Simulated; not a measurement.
# In2S2, PBE: a self-consistent calculation at fixed positions

Program: an electronic-structure code (development build), plane waves with its own PAW datasets. The cell is a known structure type with other elements put in, then strained and with its atoms displaced. It was generated, and needn't be a real material.

## Input

Lengths are in Å, energies in eV and positions fractional. Keys for the starting density, mixing and convergence are left out.

```yaml
crystal:
  lattice:
    - [4.17945, -0.014433, -0.033973]
    - [2.109772, -5.821541, -0.145938]
    - [0.03603, -0.098457, -4.434484]
  atoms:
    - { symbol: In, position: [0.417553, 0.232671, 0.737419] }
    - { symbol: In, position: [0.661617, 0.753773, 0.274001] }
    - { symbol: S, position: [0.155636, 0.700233, 0.764697] }
    - { symbol: S, position: [0.916602, 0.303549, 0.235021] }
kpoints:
  mp_grid: { grid: [5, 3, 4], shift: [0.0, 0.5, 0.0] }
magnetization:
  spin_polarized: false
scf:
  occupations: { method: fermi_dirac }
  lower_state_search: "off"
hamiltonian:
  pseudopotentials: { kind: paw }
  xc: pbe
basis:
  ecutwfc: 420
```

## Result

- Free energy: -13000.4616 eV per cell, -3250.1154 eV per atom (its zero depends on the PAW datasets)
- Energy extrapolated to zero smearing: -13000.4141 eV per cell
- Valence electrons: 38
- k-points at the start of the run: 31
- Spin: not polarised

Electrons near each atom are the smooth valence density's integral over a sphere (radii in Å: In 1.40, S 1.32). The spheres may overlap, only waves up to 11 Å⁻¹ are summed, and the values aren't ionic charges.

| Atom | Electrons |
|---|---|
| In 1 | 11.19 |
| In 2 | 11.21 |
| S 3 | 5.10 |
| S 4 | 5.12 |

Long-wave Fourier components of the smooth valence density, as its integral over the cell times exp(-iG·r), in electrons:

| h k l | d, Å | Re | Im |
|---|---|---|---|
| 0 1 0 | 5.810 | -1.65 | 0.09 |
| 0 0 1 | 4.431 | -1.45 | 0.08 |
| 1 1 0 | 3.940 | -10.2 | 2.04 |
| 1 0 0 | 3.925 | -7.38 | 2.00 |
| 0 1 1 | 3.601 | 10.3 | 0.19 |
| 0 1 -1 | 3.450 | -10.7 | -1.39 |
| 1 1 1 | 2.990 | -12.8 | 3.15 |
| 1 0 1 | 2.938 | 14.6 | -4.03 |
| 1 0 -1 | 2.938 | -11.7 | 2.59 |
| 0 2 0 | 2.905 | -18.3 | -1.13 |
| 1 1 -1 | 2.901 | 15.3 | -2.96 |
| 1 2 0 | 2.850 | 4.29 | -0.29 |
| 1 -1 0 | 2.832 | 4.75 | -1.76 |
| 0 2 1 | 2.480 | 4.93 | 0.12 |

This state isn't known to be the ground state.
